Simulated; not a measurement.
# C2Ge2Al2, HSE06: a self-consistent calculation at fixed positions

Program: an electronic-structure code (development build), plane waves with its own PAW datasets. The cell is a known structure type with other elements put in, at an estimated volume. It was generated, and needn't be a real material.

## Input

Lengths are in Å, energies in eV and positions fractional. Keys for the starting density, mixing and convergence are left out.

```yaml
crystal:
  lattice:
    - [3.768984, 0.0, 0.0]
    - [0.0, 3.768984, 0.0]
    - [0.0, 0.0, 6.72244]
  atoms:
    - { symbol: C, position: [0.25, 0.25, 0.618] }
    - { symbol: C, position: [0.75, 0.75, 0.382] }
    - { symbol: Ge, position: [0.25, 0.25, 0.217] }
    - { symbol: Ge, position: [0.75, 0.75, 0.783] }
    - { symbol: Al, position: [0.75, 0.25, 0.0] }
    - { symbol: Al, position: [0.25, 0.75, 0.0] }
kpoints:
  mp_grid: { grid: [3, 3, 2], shift: [0, 0, 0] }
magnetization:
  spin_polarized: false
scf:
  occupations: { method: fermi_dirac, width: 0.1316 }
hamiltonian:
  pseudopotentials: { kind: paw }
  xc: hse06
basis:
  ecutwfc: 420
```

## Result

The hybrid ran on the mesh above. Its free energy and density were then corrected to a 5×5×3 mesh, by adding the change that a PBE run showed between the two meshes.

- Free energy: -10154.6033 eV per cell, -1692.4339 eV per atom (its zero depends on the PAW datasets)
- Valence electrons: 42
- k-points at the start of the run: 6
- Spin: not polarised

Electrons near each atom are the smooth valence density's integral over a sphere (radii in Å: C 1.06, Ge 1.40, Al 1.40). The spheres may overlap, only waves up to 11 Å⁻¹ are summed, and the values aren't ionic charges.

| Atom | Electrons |
|---|---|
| C 1 | 2.96 |
| C 2 | 2.96 |
| Ge 3 | 13.15 |
| Ge 4 | 13.15 |
| Al 5 | 2.59 |
| Al 6 | 2.59 |

Long-wave Fourier components of the smooth valence density, as its integral over the cell times exp(-iG·r), in electrons:

| h k l | d, Å | Re | Im |
|---|---|---|---|
| 0 0 1 | 6.722 | 4.35 | 0.00 |
| 0 0 2 | 3.361 | -16.7 | 0.00 |
| 0 1 1 | 3.288 | -16.6 | 0.00 |
| 0 1 -1 | 3.288 | 16.6 | 0.00 |
| 1 0 1 | 3.288 | -16.6 | 0.00 |
| 1 0 -1 | 3.288 | 16.6 | 0.00 |
| 1 1 0 | 2.665 | -21.1 | 0.00 |
| 1 -1 0 | 2.665 | 21.1 | 0.00 |
| 0 1 2 | 2.509 | -10.4 | 0.00 |
| 0 1 -2 | 2.509 | 10.4 | 0.00 |
| 1 0 2 | 2.509 | -10.4 | 0.00 |
| 1 0 -2 | 2.509 | 10.4 | 0.00 |
| 1 1 1 | 2.478 | -1.08 | 0.00 |
| 1 1 -1 | 2.478 | -1.08 | 0.00 |

This state isn't known to be the ground state.
